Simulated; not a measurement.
# S4K2Dy2, PBE: a self-consistent calculation at fixed positions

Program: an electronic-structure code (development build), plane waves with its own PAW datasets. The cell is a known structure type with other elements put in, then strained and with its atoms displaced. It was generated, and needn't be a real material.

## Input

Lengths are in Å, energies in eV and positions fractional. Keys for the starting density, mixing and convergence are left out.

```yaml
crystal:
  lattice:
    - [1.664489, 2.959283, 0.040086]
    - [-1.652654, 2.95245, 0.017084]
    - [0.111539, 0.160052, 16.478681]
  atoms:
    - { symbol: S, position: [0.303766, 0.331461, 0.153499] }
    - { symbol: S, position: [0.785265, 0.581663, 0.650378] }
    - { symbol: S, position: [0.346507, 0.373024, 0.358598] }
    - { symbol: S, position: [0.685574, 0.666576, 0.856449] }
    - { symbol: K, position: [0.04349, 0.948533, 0.000533] }
    - { symbol: K, position: [0.030287, 0.005402, 0.494261] }
    - { symbol: Dy, position: [0.963719, 0.042975, 0.25085] }
    - { symbol: Dy, position: [0.961113, 0.021365, 0.75241] }
kpoints:
  mp_grid: { grid: [6, 6, 2], shift: [0.5, 0.0, 0.5] }
magnetization:
  spin_polarized: false
scf:
  occupations: { method: fermi_dirac }
  lower_state_search: "off"
hamiltonian:
  pseudopotentials: { kind: paw }
  xc: pbe
basis:
  ecutwfc: 420
```

## Result

- Free energy: -27895.8235 eV per cell, -3486.9779 eV per atom (its zero depends on the PAW datasets)
- Energy extrapolated to zero smearing: -27895.1509 eV per cell
- Valence electrons: 82
- k-points at the start of the run: 36
- Spin: not polarised

Electrons near each atom are the smooth valence density's integral over a sphere (radii in Å: S 1.32, K 1.40, Dy 1.40). The spheres may overlap, only waves up to 11 Å⁻¹ are summed, and the values aren't ionic charges.

| Atom | Electrons |
|---|---|
| S 1 | 5.57 |
| S 2 | 5.52 |
| S 3 | 5.50 |
| S 4 | 5.51 |
| K 5 | 7.91 |
| K 6 | 7.93 |
| Dy 7 | 18.32 |
| Dy 8 | 18.34 |

Long-wave Fourier components of the smooth valence density, as the integral over the cell of the density times exp(-iG·r), in electrons:

| h k l | d, Å | Re | Im |
|---|---|---|---|
| 0 0 1 | 16.475 | 0.04 | -0.36 |
| 0 0 2 | 8.238 | -26.9 | 1.67 |
| 0 0 3 | 5.492 | -0.64 | -0.74 |
| 0 0 4 | 4.119 | 29.2 | 1.23 |
| 0 0 5 | 3.295 | 1.25 | -1.14 |
| 1 1 0 | 2.955 | 29.4 | 0.51 |
| 1 1 1 | 2.919 | 4.49 | -0.40 |
| 1 1 -1 | 2.899 | -5.16 | 1.77 |
| 1 0 0 | 2.897 | 31.0 | 3.90 |
| 0 1 0 | 2.888 | 27.2 | -4.19 |
| 1 0 1 | 2.864 | -8.10 | 0.86 |
| 0 1 -1 | 2.846 | 8.22 | 2.46 |
| 0 1 1 | 2.843 | -6.69 | 1.95 |
| 1 0 -1 | 2.843 | 7.02 | -1.68 |

This state isn't known to be the ground state. Spin polarisation was switched off, and a magnetic state may lie much lower.
